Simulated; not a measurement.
# K7F8, r2SCAN: a self-consistent calculation at fixed positions

Program: an electronic-structure code (development build), plane waves with its own PAW datasets. The cell is a crystal's, with a point defect. It was generated, and needn't be a real material.

## Input

Lengths are in Å, energies in eV and positions fractional. Keys for the starting density, mixing and convergence are left out.

```yaml
crystal:
  lattice:
    - [0.0, 5.38082375, 5.38082375]
    - [5.38082375, 0.0, 5.38082375]
    - [5.38082375, 5.38082375, 0.0]
  atoms:
    - { symbol: K, position: [0.0, 0.0, 0.5] }
    - { symbol: K, position: [0.0, 0.5, 0.0] }
    - { symbol: K, position: [0.0, 0.5, 0.5] }
    - { symbol: K, position: [0.5, 0.0, 0.0] }
    - { symbol: K, position: [0.5, 0.0, 0.5] }
    - { symbol: K, position: [0.5, 0.5, 0.0] }
    - { symbol: K, position: [0.5, 0.5, 0.5] }
    - { symbol: F, position: [0.25, 0.25, 0.25] }
    - { symbol: F, position: [0.25, 0.25, 0.75], spin: 0.1667 }
    - { symbol: F, position: [0.25, 0.75, 0.25], spin: 0.1667 }
    - { symbol: F, position: [0.25, 0.75, 0.75], spin: 0.1667 }
    - { symbol: F, position: [0.75, 0.25, 0.25], spin: 0.1667 }
    - { symbol: F, position: [0.75, 0.25, 0.75], spin: 0.1667 }
    - { symbol: F, position: [0.75, 0.75, 0.25], spin: 0.1667 }
    - { symbol: F, position: [0.75, 0.75, 0.75] }
kpoints:
  mp_grid: { grid: [3, 3, 3], shift: [0.0, 0.0, 0.0] }
magnetization:
  spin_polarized: true
scf:
  occupations: { method: fermi_dirac, width: 0.0404 }
hamiltonian:
  pseudopotentials: { kind: paw }
  xc: r2scan
basis:
  ecutwfc: 500
```

## Result

- Free energy: -17292.2046 eV per cell, -1152.8136 eV per atom (its zero depends on the PAW datasets)
- Energy extrapolated to zero smearing: -17292.1632 eV per cell
- Valence electrons: 119
- k-points at the start of the run: 4
- Spin: collinear
- Total spin moment of the cell: about 1.0 μB

Electrons near each atom are the smooth valence density's integral over a sphere (radii in Å: K 1.40, F 0.96). The spheres may overlap, only waves up to 11 Å⁻¹ are summed, and the values aren't ionic charges. The spin moments are the program's own, from other spheres that don't overlap.

| Atom | Electrons | Spin moment, μB |
|---|---|---|
| K 1 | 7.85 | 0.00 |
| K 2 | 7.85 | 0.00 |
| K 3 | 7.85 | 0.00 |
| K 4 | 7.85 | 0.00 |
| K 5 | 7.85 | 0.00 |
| K 6 | 7.85 | 0.00 |
| K 7 | 7.85 | 0.01 |
| F 8 | 6.71 | 0.01 |
| F 9 | 6.65 | 0.16 |
| F 10 | 6.65 | 0.16 |
| F 11 | 6.65 | 0.16 |
| F 12 | 6.65 | 0.16 |
| F 13 | 6.65 | 0.16 |
| F 14 | 6.65 | 0.16 |
| F 15 | 6.71 | 0.01 |

Long-wave Fourier components of the smooth valence density, as its integral over the cell times exp(-iG·r), in electrons:

| h k l | d, Å | Re | Im |
|---|---|---|---|
| 0 1 0 | 6.213 | -7.42 | 0.00 |
| 1 0 0 | 6.213 | -7.42 | 0.00 |
| 1 1 1 | 6.213 | -7.42 | 0.00 |
| 0 0 1 | 6.213 | -7.42 | 0.00 |
| 0 1 1 | 5.381 | -7.22 | 0.00 |
| 1 0 1 | 5.381 | -7.22 | 0.00 |
| 1 1 0 | 5.381 | -7.22 | 0.00 |
| 1 2 1 | 3.805 | -5.97 | 0.00 |
| 2 1 1 | 3.805 | -5.97 | 0.00 |
| 0 1 -1 | 3.805 | -5.97 | 0.00 |
| 1 0 -1 | 3.805 | -5.97 | 0.00 |
| 1 1 2 | 3.805 | -5.97 | 0.00 |
| 1 -1 0 | 3.805 | -5.97 | 0.00 |
| 0 2 1 | 3.245 | -5.40 | 0.00 |

This state isn't known to be the ground state.
